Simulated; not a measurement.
# Yb2Zn2Sn2, revPBE: a self-consistent calculation at fixed positions

Program: an electronic-structure code (development build), plane waves with its own PAW datasets. The cell is strained, with displaced atoms. It was generated, and needn't be a real material.

## Input

Lengths are in Å, energies in eV and positions fractional. Keys for the starting density, mixing and convergence are left out.

```yaml
crystal:
  lattice:
    - [2.411602, 4.193682, 0.042894]
    - [-2.358108, 4.162797, 0.135269]
    - [-0.148547, 0.165411, 7.513476]
  atoms:
    - { symbol: Yb, position: [0.079842, 0.952271, 0.28553] }
    - { symbol: Yb, position: [0.922172, 0.085793, 0.760517] }
    - { symbol: Zn, position: [0.341752, 0.334412, 0.045586] }
    - { symbol: Zn, position: [0.612938, 0.651164, 0.568503] }
    - { symbol: Sn, position: [0.306475, 0.342593, 0.468096] }
    - { symbol: Sn, position: [0.664802, 0.706274, 0.930313] }
kpoints:
  mp_grid: { grid: [4, 5, 3], shift: [0.0, 0.0, 0.5] }
magnetization:
  spin_polarized: false
scf:
  occupations: { method: fermi_dirac }
  lower_state_search: "off"
hamiltonian:
  pseudopotentials: { kind: paw }
  xc: revpbe
basis:
  ecutwfc: 420
```

## Result

- Free energy: -46315.4635 eV per cell, -7719.2439 eV per atom (its zero depends on the PAW datasets)
- Energy extrapolated to zero smearing: -46315.3918 eV per cell
- Valence electrons: 100
- k-points at the start of the run: 31
- Spin: not polarised

Electrons near each atom are the smooth valence density's integral over a sphere (radii in Å: Yb 1.40, Zn 1.40, Sn 1.40). The spheres may overlap, only waves up to 11 Å⁻¹ are summed, and the values aren't ionic charges.

| Atom | Electrons |
|---|---|
| Yb 1 | 22.06 |
| Yb 2 | 22.13 |
| Zn 3 | 11.10 |
| Zn 4 | 11.30 |
| Sn 5 | 12.36 |
| Sn 6 | 12.36 |

Long-wave Fourier components of the smooth valence density, as its integral over the cell times exp(-iG·r), in electrons:

| h k l | d, Å | Re | Im |
|---|---|---|---|
| 0 0 1 | 7.504 | -3.83 | 4.87 |
| 1 1 0 | 4.175 | 19.5 | -4.99 |
| 1 0 0 | 4.165 | 12.2 | -2.85 |
| 0 1 0 | 4.115 | 15.6 | -3.36 |
| 0 0 2 | 3.752 | -5.69 | 9.42 |
| 1 1 1 | 3.718 | 1.65 | 3.33 |
| 0 1 1 | 3.696 | 4.08 | -2.59 |
| 1 0 -1 | 3.662 | 25.1 | 8.18 |
| 1 0 1 | 3.622 | -29.1 | 3.25 |
| 1 1 -1 | 3.582 | -14.3 | 3.48 |
| 0 1 -1 | 3.526 | -3.33 | 1.87 |
| 1 1 2 | 2.853 | -40.0 | 12.1 |
| 0 1 2 | 2.853 | -42.1 | 12.0 |
| 1 0 -2 | 2.805 | -39.3 | -16.0 |

This state isn't known to be the ground state.
